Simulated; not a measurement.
# O2Gd2I2, PBE with spin-orbit coupling: a self-consistent calculation at fixed positions

Program: an electronic-structure code (development build), plane waves with its own PAW datasets. The cell is a known structure type with other elements put in, at an estimated volume. It was generated, and needn't be a real material.

## Input

Lengths are in Å, energies in eV and positions fractional. Keys for the starting density, mixing and convergence are left out.

```yaml
crystal:
  lattice:
    - [4.140373, 0.0, 0.0]
    - [0.0, 4.140373, 0.0]
    - [0.0, 0.0, 9.395815]
  atoms:
    - { symbol: O, position: [0.0, 0.0, 0.0] }
    - { symbol: O, position: [0.5, 0.5, 0.0] }
    - { symbol: Gd, position: [0.0, 0.5, 0.1311], spin: 7, spin_axis: [0.0, 0.0, 1.0] }
    - { symbol: Gd, position: [0.5, 0.0, 0.8689], spin: -7, spin_axis: [0.0, 0.0, 1.0] }
    - { symbol: I, position: [0.0, 0.5, 0.6699] }
    - { symbol: I, position: [0.5, 0.0, 0.3301] }
kpoints:
  mp_grid: { grid: [4, 4, 2], shift: [0.0, 0.0, 0.0] }
magnetization:
  noncollinear: true
  spin_orbit: true
scf:
  occupations: { method: fermi_dirac }
hamiltonian:
  pseudopotentials: { kind: paw_fr }
  xc: pbe
basis:
  ecutwfc: 420
```

## Result

- Free energy: -34862.1624 eV per cell, -5810.3604 eV per atom (its zero depends on the PAW datasets)
- Energy extrapolated to zero smearing: -34862.1621 eV per cell
- Valence electrons: 82
- k-points at the start of the run: 12
- Spin: spinor wavefunctions
- Total spin moment of the cell: about (0.0, 0.0, 0.0) μB

Electrons near each atom are the smooth valence density's integral over a sphere (radii in Å: O 0.95, Gd 1.40, I 1.40). The spheres may overlap, only waves up to 11 Å⁻¹ are summed, and the values aren't ionic charges. The spin moments are the program's own, under a smooth weight round each atom that overlaps its neighbours', so an atom can show some of a neighbour's spin and they needn't add up to the total.

| Atom | Electrons | Spin moment (x, y, z), μB |
|---|---|---|
| O 1 | 5.63 | 0.00, 0.00, 0.00 |
| O 2 | 5.63 | 0.00, 0.00, 0.00 |
| Gd 3 | 15.58 | 0.00, 0.00, 6.60 |
| Gd 4 | 15.58 | 0.00, 0.00, -6.60 |
| I 5 | 15.11 | 0.00, 0.00, 0.00 |
| I 6 | 15.11 | 0.00, 0.00, 0.00 |

Long-wave Fourier components of the smooth valence density, as its integral over the cell times exp(-iG·r), in electrons:

| h k l | d, Å | Re | Im |
|---|---|---|---|
| 0 0 1 | 9.396 | 19.0 | 0.00 |
| 0 0 2 | 4.698 | -5.46 | 0.00 |
| 0 1 1 | 3.789 | 0.00 | -3.22 |
| 0 1 -1 | 3.789 | 0.00 | 3.22 |
| 1 0 1 | 3.789 | 0.00 | 3.22 |
| 1 0 -1 | 3.789 | 0.00 | -3.22 |
| 0 0 3 | 3.132 | 13.3 | 0.00 |
| 0 1 2 | 3.106 | 0.00 | 39.0 |
| 0 1 -2 | 3.106 | 0.00 | -39.0 |
| 1 0 2 | 3.106 | 0.00 | -39.0 |
| 1 0 -2 | 3.106 | 0.00 | 39.0 |
| 1 1 0 | 2.928 | -31.1 | 0.00 |
| 1 -1 0 | 2.928 | -31.1 | 0.00 |
| 1 1 1 | 2.795 | 4.51 | 0.00 |

This state isn't known to be the ground state.
